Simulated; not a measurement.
# K2Sb2Mn2, PBE: a self-consistent calculation at fixed positions

Program: an electronic-structure code (development build), plane waves with its own PAW datasets. The cell is disordered. It was generated, and needn't be a real material.

## Input

Lengths are in Å, energies in eV and positions fractional. Keys for the starting density, mixing and convergence are left out.

```yaml
crystal:
  lattice:
    - [7.448012, -0.041283, 0.141653]
    - [0.94809, 4.644986, -0.059798]
    - [0.832795, 0.843332, 5.333064]
  atoms:
    - { symbol: K, position: [0.741811, 0.778603, 0.121308] }
    - { symbol: K, position: [0.40576, 0.814605, 0.697361] }
    - { symbol: Sb, position: [0.383256, 0.298252, 0.19523] }
    - { symbol: Sb, position: [0.061955, 0.195136, 0.021491] }
    - { symbol: Mn, position: [0.805852, 0.386732, 0.665459] }
    - { symbol: Mn, position: [0.010044, 0.855745, 0.50822] }
kpoints:
  mp_grid: { grid: [3, 4, 4], shift: [0.5, 0.5, 0.0] }
magnetization:
  spin_polarized: false
scf:
  occupations: { method: fermi_dirac }
  lower_state_search: "off"
hamiltonian:
  pseudopotentials: { kind: paw }
  xc: pbe
basis:
  ecutwfc: 420
```

## Result

- Free energy: -23834.9847 eV per cell, -3972.4975 eV per atom (its zero depends on the PAW datasets)
- Energy extrapolated to zero smearing: -23834.7587 eV per cell
- Valence electrons: 78
- k-points at the start of the run: 24
- Spin: not polarised

Electrons near each atom are the smooth valence density's integral over a sphere (radii in Å: K 1.40, Sb 1.40, Mn 1.40). The spheres may overlap, only waves up to 11 Å⁻¹ are summed, and the values aren't ionic charges.

| Atom | Electrons |
|---|---|
| K 1 | 7.91 |
| K 2 | 7.90 |
| Sb 3 | 13.02 |
| Sb 4 | 13.01 |
| Mn 5 | 13.94 |
| Mn 6 | 13.90 |

Long-wave Fourier components of the smooth valence density, as its integral over the cell times exp(-iG·r), in electrons:

| h k l | d, Å | Re | Im |
|---|---|---|---|
| 1 0 0 | 7.234 | 14.2 | 1.55 |
| 0 0 1 | 5.330 | -0.50 | 0.48 |
| 1 0 1 | 4.615 | -15.5 | -0.06 |
| 0 1 0 | 4.604 | 2.58 | -7.65 |
| 1 1 0 | 4.224 | 2.07 | -8.70 |
| 1 0 -1 | 4.027 | 4.08 | -11.7 |
| 0 1 1 | 3.756 | -6.05 | -19.2 |
| 1 1 1 | 3.716 | 6.27 | 5.36 |
| 2 0 0 | 3.617 | 7.35 | 14.1 |
| 1 -1 0 | 3.615 | 12.8 | -8.09 |
| 0 1 -1 | 3.264 | 4.59 | -11.3 |
| 2 0 1 | 3.212 | -7.22 | -10.4 |
| 2 1 0 | 3.114 | 18.5 | -5.95 |
| 1 -1 -1 | 3.049 | 12.6 | 39.1 |

This state isn't known to be the ground state.
